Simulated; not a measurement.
# ONCH3, PBE: a self-consistent calculation at fixed positions

Program: an electronic-structure code (development build), plane waves with its own PAW datasets. The system is an isolated atom, molecule or cluster in a periodic box.

## Input

Lengths are in Å, energies in eV and positions fractional. Keys for the starting density, mixing and convergence are left out.

```yaml
crystal:
  lattice:
    - [10.947936, 0.0, 0.0]
    - [0.0, 9.107558, 0.0]
    - [0.0, 0.0, 7.706388]
  atoms:
    - { symbol: O, position: [0.623200964, 0.466868528, 0.460848002] }
    - { symbol: "N", position: [0.513258587, 0.414233569, 0.496804354] }
    - { symbol: C, position: [0.414900457, 0.488107483, 0.513956083] }
    - { symbol: H, position: [0.675603399, 0.389947911, 0.470486521] }
    - { symbol: H, position: [0.324396601, 0.442125245, 0.539151998] }
    - { symbol: H, position: [0.423884507, 0.610052089, 0.484629584] }
kpoints:
  mp_grid: { grid: [1, 1, 1], shift: [0.0, 0.0, 0.0] }
magnetization:
  spin_polarized: false
scf:
  occupations: { method: fermi_dirac }
  lower_state_search: "off"
hamiltonian:
  pseudopotentials: { kind: paw }
  xc: pbe
basis:
  ecutwfc: 420
```

## Result

- Free energy: -1247.3734 eV per cell, -207.8956 eV per atom (its zero depends on the PAW datasets)
- Energy extrapolated to zero smearing: -1247.3734 eV per cell
- Valence electrons: 18
- k-points at the start of the run: 1
- Spin: not polarised

Electrons near each atom are the smooth valence density's integral over a sphere (radii in Å: O 0.95, N 1.02, C 1.06, H 0.66). The spheres may overlap, only waves up to 11 Å⁻¹ are summed, and the values aren't ionic charges.

| Atom | Electrons |
|---|---|
| O 1 | 6.09 |
| N 2 | 5.62 |
| C 3 | 4.73 |
| H 4 | 1.22 |
| H 5 | 0.85 |
| H 6 | 0.82 |

Long-wave Fourier components of the smooth valence density, as its integral over the cell times exp(-iG·r), in electrons:

| h k l | d, Å | Re | Im |
|---|---|---|---|
| 1 0 0 | 10.948 | -14.2 | 2.09 |
| 0 1 0 | 9.108 | -15.8 | -4.21 |
| 0 0 1 | 7.706 | -16.5 | -1.20 |
| 1 1 0 | 7.002 | 13.6 | 1.48 |
| 1 -1 0 | 7.002 | 11.1 | -5.34 |
| 1 0 1 | 6.302 | 14.4 | -1.09 |
| 1 0 -1 | 6.302 | 11.6 | -2.76 |
| 0 1 1 | 5.883 | 14.3 | 4.98 |
| 0 1 -1 | 5.883 | 14.8 | 2.79 |
| 2 0 0 | 5.474 | 5.79 | -2.50 |
| 1 1 1 | 5.182 | -13.6 | -2.48 |
| 1 1 -1 | 5.182 | -11.4 | -0.27 |
| 1 -1 1 | 5.182 | -11.7 | 4.50 |
| 1 -1 -1 | 5.182 | -8.76 | 5.35 |

This state isn't known to be the ground state.
